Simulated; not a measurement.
# CeN, B3LYP5: a self-consistent calculation at fixed positions

Program: an electronic-structure code (development build), plane waves with its own PAW datasets. The cell is a known structure type with other elements put in, at an estimated volume. It was generated, and needn't be a real material.

## Input

Lengths are in Å, energies in eV and positions fractional. Keys for the starting density, mixing and convergence are left out.

```yaml
crystal:
  lattice:
    - [0.0, 2.606458, 2.606458]
    - [2.606458, 0.0, 2.606458]
    - [2.606458, 2.606458, 0.0]
  atoms:
    - { symbol: Ce, position: [0.0, 0.0, 0.0] }
    - { symbol: "N", position: [0.5, 0.5, 0.5] }
kpoints:
  mp_grid: { grid: [4, 4, 4], shift: [0, 0, 0] }
magnetization:
  spin_polarized: false
scf:
  occupations: { method: fermi_dirac }
hamiltonian:
  pseudopotentials: { kind: paw }
  xc: b3lyp5
basis:
  ecutwfc: 420
```

## Result

The hybrid ran on the mesh above. Its free energy and density were then corrected to a 6×6×6 mesh, by adding the change that a BLYP run showed between the two meshes.

- Free energy: -6970.9982 eV per cell, -3485.4991 eV per atom (its zero depends on the PAW datasets)
- Valence electrons: 17
- Spin: not polarised

Electrons near each atom are the smooth valence density's integral over a sphere (radii in Å: Ce 1.40, N 1.02). The spheres may overlap, only waves up to 11 Å⁻¹ are summed, and the values aren't ionic charges.

| Atom | Electrons |
|---|---|
| Ce 1 | 9.26 |
| N 2 | 4.77 |

Long-wave Fourier components of the smooth valence density, as its integral over the cell times exp(-iG·r), in electrons:

| h k l | d, Å | Re | Im |
|---|---|---|---|
| 0 0 1 | 3.010 | 1.00 | 0.00 |
| 0 1 0 | 3.010 | 1.00 | 0.00 |
| 1 0 0 | 3.010 | 1.00 | 0.00 |
| 1 1 1 | 3.010 | 1.00 | 0.00 |
| 0 1 1 | 2.607 | 6.49 | 0.00 |
| 1 0 1 | 2.607 | 6.50 | 0.00 |
| 1 1 0 | 2.607 | 6.49 | 0.00 |
| 1 2 1 | 1.843 | 2.60 | 0.00 |
| 2 1 1 | 1.843 | 2.60 | 0.00 |
| 0 1 -1 | 1.843 | 2.60 | 0.00 |
| 1 0 -1 | 1.843 | 2.60 | 0.00 |
| 1 1 2 | 1.843 | 2.60 | 0.00 |
| 1 -1 0 | 1.843 | 2.60 | 0.00 |
| 1 2 2 | 1.572 | -1.11 | 0.00 |

This state isn't known to be the ground state.
